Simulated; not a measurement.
# GeLiAl, revPBE: a self-consistent calculation at fixed positions

Program: an electronic-structure code (development build), plane waves with its own PAW datasets. The cell is a known structure type with other elements put in, at an estimated volume, with no exact symmetry. It was generated, and needn't be a real material.

## Input

Lengths are in Å, energies in eV and positions fractional. Keys for the starting density, mixing and convergence are left out.

```yaml
crystal:
  lattice:
    - [-0.04482108, 2.96509899, 2.95718227]
    - [3.02275136, -0.07272903, 2.98509022]
    - [2.97480719, 2.94506276, -0.02478485]
  atoms:
    - { symbol: Ge, position: [0.516548, 0.515457, 0.510214] }
    - { symbol: Li, position: [0.858187, 0.745309, 0.693682] }
    - { symbol: Al, position: [0.289103, 0.151587, 0.269005] }
kpoints:
  mp_grid: { grid: [5, 5, 5], shift: [0.5, 0.5, 0.0] }
magnetization:
  spin_polarized: false
scf:
  occupations: { method: fermi_dirac }
  lower_state_search: "off"
hamiltonian:
  pseudopotentials: { kind: paw }
  xc: revpbe
basis:
  ecutwfc: 420
```

## Result

- Free energy: -5043.9131 eV per cell, -1681.3044 eV per atom (its zero depends on the PAW datasets)
- Energy extrapolated to zero smearing: -5043.9079 eV per cell
- Valence electrons: 20
- k-points at the start of the run: 63
- Spin: not polarised

Electrons near each atom are the smooth valence density's integral over a sphere (radii in Å: Ge 1.40, Li 1.40, Al 1.40). The spheres may overlap, only waves up to 11 Å⁻¹ are summed, and the values aren't ionic charges.

| Atom | Electrons |
|---|---|
| Ge 1 | 13.24 |
| Li 2 | 3.00 |
| Al 3 | 2.12 |

Long-wave Fourier components of the smooth valence density, as the integral over the cell of the density times exp(-iG·r), in electrons:

| h k l | d, Å | Re | Im |
|---|---|---|---|
| 0 1 0 | 3.519 | -10.2 | 2.38 |
| 1 0 0 | 3.476 | -9.39 | 1.83 |
| 0 0 1 | 3.446 | -11.3 | 1.76 |
| 1 1 1 | 3.408 | -10.8 | 1.57 |
| 0 1 1 | 3.020 | 7.49 | -2.53 |
| 1 0 1 | 2.990 | 7.39 | -0.85 |
| 1 1 0 | 2.983 | 7.62 | -0.98 |
| 1 -1 0 | 2.158 | 8.72 | -0.97 |
| 0 1 -1 | 2.131 | 8.92 | -0.83 |
| 1 2 1 | 2.123 | 8.48 | -3.16 |
| 1 0 -1 | 2.122 | 8.28 | -1.60 |
| 2 1 1 | 2.094 | 7.78 | -3.94 |
| 1 1 2 | 2.093 | 8.61 | -2.35 |
| 0 2 1 | 1.836 | -5.76 | 0.36 |

This state isn't known to be the ground state.
